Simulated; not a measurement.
# Ag2Sc2Te2, a composed functional: a self-consistent calculation at fixed positions

Program: an electronic-structure code (development build), plane waves with its own PAW datasets. The cell is a known structure type with other elements put in, then strained and with its atoms displaced. It was generated, and needn't be a real material.

## Input

Lengths are in Å, energies in eV and positions fractional. Keys for the starting density, mixing and convergence are left out.

```yaml
crystal:
  lattice:
    - [2.094445, 3.737942, 0.062607]
    - [-2.159732, 3.775635, 0.022877]
    - [0.083325, 0.10351, 8.880562]
  atoms:
    - { symbol: Ag, position: [0.336116, 0.344744, 0.236587] }
    - { symbol: Ag, position: [0.678472, 0.660651, 0.768647] }
    - { symbol: Sc, position: [0.008068, 0.991485, 0.004336] }
    - { symbol: Sc, position: [0.925268, 0.982113, 0.482279] }
    - { symbol: Te, position: [0.344513, 0.31446, 0.733088] }
    - { symbol: Te, position: [0.734166, 0.584632, 0.236726] }
kpoints:
  mp_grid: { grid: [5, 5, 2], shift: [0.0, 0.5, 0.5] }
magnetization:
  spin_polarized: false
scf:
  occupations: { method: fermi_dirac, width: 0.1024 }
  lower_state_search: "off"
hamiltonian:
  pseudopotentials: { kind: paw }
  xc: { exchange: r2scan, correlation: pbesol }
basis:
  ecutwfc: 500
```

## Result

- Free energy: -33520.7767 eV per cell, -5586.7961 eV per atom (its zero depends on the PAW datasets)
- Energy extrapolated to zero smearing: -33520.7221 eV per cell
- Valence electrons: 92
- k-points at the start of the run: 25
- Spin: not polarised

Electrons near each atom are the smooth valence density's integral over a sphere (radii in Å: Ag 1.40, Sc 1.40, Te 1.40). The spheres may overlap, only waves up to 11 Å⁻¹ are summed, and the values aren't ionic charges.

| Atom | Electrons |
|---|---|
| Ag 1 | 18.65 |
| Ag 2 | 18.46 |
| Sc 3 | 9.31 |
| Sc 4 | 9.31 |
| Te 5 | 14.40 |
| Te 6 | 14.58 |

Long-wave Fourier components of the smooth valence density, as its integral over the cell times exp(-iG·r), in electrons:

| h k l | d, Å | Re | Im |
|---|---|---|---|
| 0 0 1 | 8.878 | 3.36 | -1.50 |
| 0 0 2 | 4.439 | -38.2 | -2.22 |
| 1 1 0 | 3.756 | -11.0 | 4.23 |
| 0 1 0 | 3.730 | -15.2 | -3.11 |
| 1 0 0 | 3.673 | -7.23 | 5.41 |
| 1 1 1 | 3.488 | 6.41 | -9.62 |
| 0 1 -1 | 3.445 | 6.30 | -2.85 |
| 0 1 1 | 3.432 | -9.80 | 5.81 |
| 1 1 -1 | 3.430 | -6.21 | -2.28 |
| 1 0 1 | 3.428 | -4.76 | -5.84 |
| 1 0 -1 | 3.361 | 4.83 | 3.30 |
| 0 0 3 | 2.959 | -6.45 | -2.08 |
| 1 1 2 | 2.901 | 34.9 | 4.92 |
| 1 0 2 | 2.869 | 23.3 | 2.34 |

This state isn't known to be the ground state.
